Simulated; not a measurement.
# Co4Rh4As4, BLYP: a self-consistent calculation at fixed positions

Program: an electronic-structure code (development build), plane waves with its own PAW datasets. The cell matches entry 1008977 of the Crystallography Open Database, at 0.976 times its volume per atom.

## Input

Lengths are in Å, energies in eV and positions fractional. Keys for the starting density, mixing and convergence are left out.

```yaml
crystal:
  lattice:
    - [5.870842, 0.0, 0.0]
    - [0.0, 3.716149, 0.0]
    - [0.0, 0.0, 6.972988]
  atoms:
    - { symbol: Co, position: [0.86, 0.25, 0.06] }
    - { symbol: Co, position: [0.64, 0.75, 0.56] }
    - { symbol: Co, position: [0.36, 0.25, 0.44] }
    - { symbol: Co, position: [0.14, 0.75, 0.94] }
    - { symbol: Rh, position: [0.97, 0.25, 0.677] }
    - { symbol: Rh, position: [0.53, 0.75, 0.177] }
    - { symbol: Rh, position: [0.47, 0.25, 0.823] }
    - { symbol: Rh, position: [0.03, 0.75, 0.323] }
    - { symbol: As, position: [0.247, 0.25, 0.121] }
    - { symbol: As, position: [0.253, 0.75, 0.621] }
    - { symbol: As, position: [0.747, 0.25, 0.379] }
    - { symbol: As, position: [0.753, 0.75, 0.879] }
kpoints:
  mp_grid: { grid: [3, 5, 3], shift: [0.0, 0.0, 0.5] }
magnetization:
  spin_polarized: false
scf:
  occupations: { method: fermi_dirac }
  lower_state_search: "off"
hamiltonian:
  pseudopotentials: { kind: paw }
  xc: blyp
basis:
  ecutwfc: 420
```

## Result

- Free energy: -65673.3352 eV per cell, -5472.7779 eV per atom (its zero depends on the PAW datasets)
- Energy extrapolated to zero smearing: -65673.1649 eV per cell
- Valence electrons: 196
- k-points at the start of the run: 12
- Spin: not polarised

Electrons near each atom are the smooth valence density's integral over a sphere (radii in Å: Co 1.39, Rh 1.40, As 1.40). The spheres may overlap, only waves up to 11 Å⁻¹ are summed, and the values aren't ionic charges.

| Atom | Electrons |
|---|---|
| Co 1 | 17.27 |
| Co 2 | 17.27 |
| Co 3 | 17.27 |
| Co 4 | 17.27 |
| Rh 5 | 16.43 |
| Rh 6 | 16.43 |
| Rh 7 | 16.43 |
| Rh 8 | 16.43 |
| As 9 | 14.77 |
| As 10 | 14.77 |
| As 11 | 14.77 |
| As 12 | 14.77 |

Long-wave Fourier components of the smooth valence density, as its integral over the cell times exp(-iG·r), in electrons:

| h k l | d, Å | Re | Im |
|---|---|---|---|
| 1 0 1 | 4.491 | 11.8 | 0.00 |
| 1 0 -1 | 4.491 | 11.8 | 0.00 |
| 0 0 2 | 3.486 | 12.6 | 0.00 |
| 0 1 1 | 3.280 | -7.44 | 0.00 |
| 0 1 -1 | 3.280 | 7.44 | 0.00 |
| 1 0 2 | 2.998 | -6.97 | 0.00 |
| 1 0 -2 | 2.998 | 6.97 | 0.00 |
| 2 0 0 | 2.935 | -9.61 | 0.00 |
| 1 1 1 | 2.863 | 3.75 | 0.00 |
| 1 1 -1 | 2.863 | 3.75 | 0.00 |
| 1 -1 1 | 2.863 | -3.75 | 0.00 |
| 1 -1 -1 | 2.863 | -3.75 | 0.00 |
| 2 0 1 | 2.705 | 3.42 | 0.00 |
| 2 0 -1 | 2.705 | -3.42 | 0.00 |

This state isn't known to be the ground state.
